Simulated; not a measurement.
# Cd2P8, r2SCAN: a self-consistent calculation at fixed positions

Program: an electronic-structure code (development build), plane waves with its own PAW datasets. The cell is strained, with displaced atoms. It was generated, and needn't be a real material.

## Input

Lengths are in Å, energies in eV and positions fractional. Keys for the starting density, mixing and convergence are left out.

```yaml
crystal:
  lattice:
    - [5.027932, -0.109407, 0.142782]
    - [-0.107746, 5.037307, 0.044629]
    - [1.407127, 0.038807, 7.290582]
  atoms:
    - { symbol: Cd, position: [0.953183, 0.976387, 0.01571] }
    - { symbol: Cd, position: [0.996008, 0.419547, 0.479698] }
    - { symbol: P, position: [0.23096, 0.288165, 0.76184] }
    - { symbol: P, position: [0.788536, 0.766608, 0.735338] }
    - { symbol: P, position: [0.73712, 0.722817, 0.260308] }
    - { symbol: P, position: [0.268155, 0.179951, 0.219563] }
    - { symbol: P, position: [0.379078, 0.913445, 0.402101] }
    - { symbol: P, position: [0.598391, 0.3917, 0.068199] }
    - { symbol: P, position: [0.644908, 0.107537, 0.595425] }
    - { symbol: P, position: [0.446371, 0.633777, 0.892803] }
kpoints:
  mp_grid: { grid: [4, 4, 3], shift: [0.5, 0.5, 0.5] }
magnetization:
  spin_polarized: false
scf:
  occupations: { method: fermi_dirac }
  lower_state_search: "off"
hamiltonian:
  pseudopotentials: { kind: paw }
  xc: r2scan
basis:
  ecutwfc: 500
```

## Result

- Free energy: -22607.9022 eV per cell, -2260.7902 eV per atom (its zero depends on the PAW datasets)
- Energy extrapolated to zero smearing: -22607.8929 eV per cell
- Valence electrons: 80
- k-points at the start of the run: 24
- Spin: not polarised

Electrons near each atom are the smooth valence density's integral over a sphere (radii in Å: Cd 1.40, P 1.39). The spheres may overlap, only waves up to 11 Å⁻¹ are summed, and the values aren't ionic charges.

| Atom | Electrons |
|---|---|
| Cd 1 | 19.04 |
| Cd 2 | 18.97 |
| P 3 | 4.50 |
| P 4 | 5.06 |
| P 5 | 4.87 |
| P 6 | 5.15 |
| P 7 | 4.91 |
| P 8 | 5.08 |
| P 9 | 4.76 |
| P 10 | 5.22 |

Long-wave Fourier components of the smooth valence density, as its integral over the cell times exp(-iG·r), in electrons:

| h k l | d, Å | Re | Im |
|---|---|---|---|
| 0 0 1 | 7.247 | 0.73 | -3.30 |
| 0 1 0 | 5.033 | 3.01 | -5.31 |
| 1 0 0 | 4.906 | 23.3 | 6.41 |
| 1 0 1 | 4.548 | -2.55 | 1.11 |
| 0 1 1 | 4.172 | 21.7 | 7.84 |
| 0 1 -1 | 4.096 | 23.2 | 10.4 |
| 1 0 -1 | 3.705 | -1.27 | 5.83 |
| 0 0 2 | 3.623 | 23.5 | 0.71 |
| 1 -1 0 | 3.597 | 7.65 | 8.02 |
| 1 1 0 | 3.435 | -4.47 | -2.33 |
| 1 -1 1 | 3.427 | 28.6 | -4.31 |
| 1 1 1 | 3.325 | 24.6 | 13.3 |
| 1 0 2 | 3.275 | 29.0 | 5.06 |
| 1 -1 -1 | 3.050 | 32.1 | -5.26 |

This state isn't known to be the ground state.
